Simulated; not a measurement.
# PbSeSr3, PBE: a self-consistent calculation at fixed positions

Program: an electronic-structure code (development build), plane waves with its own PAW datasets. The cell is a known structure type with other elements put in, at an estimated volume. It was generated, and needn't be a real material.

## Input

Lengths are in Å, energies in eV and positions fractional. Keys for the starting density, mixing and convergence are left out.

```yaml
crystal:
  lattice:
    - [5.461058, 0.0, 0.0]
    - [0.0, 5.461058, 0.0]
    - [0.0, 0.0, 5.461058]
  atoms:
    - { symbol: Pb, position: [0.0, 0.0, 0.0] }
    - { symbol: Se, position: [0.5, 0.5, 0.5] }
    - { symbol: Sr, position: [0.0, 0.5, 0.5] }
    - { symbol: Sr, position: [0.5, 0.0, 0.5] }
    - { symbol: Sr, position: [0.5, 0.5, 0.0] }
kpoints:
  mp_grid: { grid: [4, 4, 4], shift: [0.5, 0.5, 0.5] }
magnetization:
  spin_polarized: false
scf:
  occupations: { method: fermi_dirac }
  lower_state_search: "off"
hamiltonian:
  pseudopotentials: { kind: paw }
  xc: pbe
basis:
  ecutwfc: 420
```

## Result

- Free energy: -28011.9857 eV per cell, -5602.3971 eV per atom (its zero depends on the PAW datasets)
- Energy extrapolated to zero smearing: -28011.9803 eV per cell
- Valence electrons: 60
- k-points at the start of the run: 4
- Spin: not polarised

Electrons near each atom are the smooth valence density's integral over a sphere (radii in Å: Pb 1.40, Se 1.40, Sr 1.40). The spheres may overlap, only waves up to 11 Å⁻¹ are summed, and the values aren't ionic charges.

| Atom | Electrons |
|---|---|
| Pb 1 | 12.02 |
| Se 2 | 15.52 |
| Sr 3 | 8.14 |
| Sr 4 | 8.14 |
| Sr 5 | 8.14 |

Long-wave Fourier components of the smooth valence density, as its integral over the cell times exp(-iG·r), in electrons:

| h k l | d, Å | Re | Im |
|---|---|---|---|
| 0 0 1 | 5.461 | -10.1 | 0.00 |
| 0 1 0 | 5.461 | -10.1 | 0.00 |
| 1 0 0 | 5.461 | -10.1 | 0.00 |
| 0 1 1 | 3.862 | 16.1 | 0.00 |
| 0 1 -1 | 3.862 | 16.1 | 0.00 |
| 1 0 1 | 3.862 | 16.1 | 0.00 |
| 1 0 -1 | 3.862 | 16.1 | 0.00 |
| 1 1 0 | 3.862 | 16.1 | 0.00 |
| 1 -1 0 | 3.862 | 16.1 | 0.00 |
| 1 1 1 | 3.153 | 11.1 | 0.00 |
| 1 1 -1 | 3.153 | 11.1 | 0.00 |
| 1 -1 1 | 3.153 | 11.1 | 0.00 |
| 1 -1 -1 | 3.153 | 11.1 | 0.00 |
| 0 0 2 | 2.731 | 29.3 | 0.00 |

This state isn't known to be the ground state.
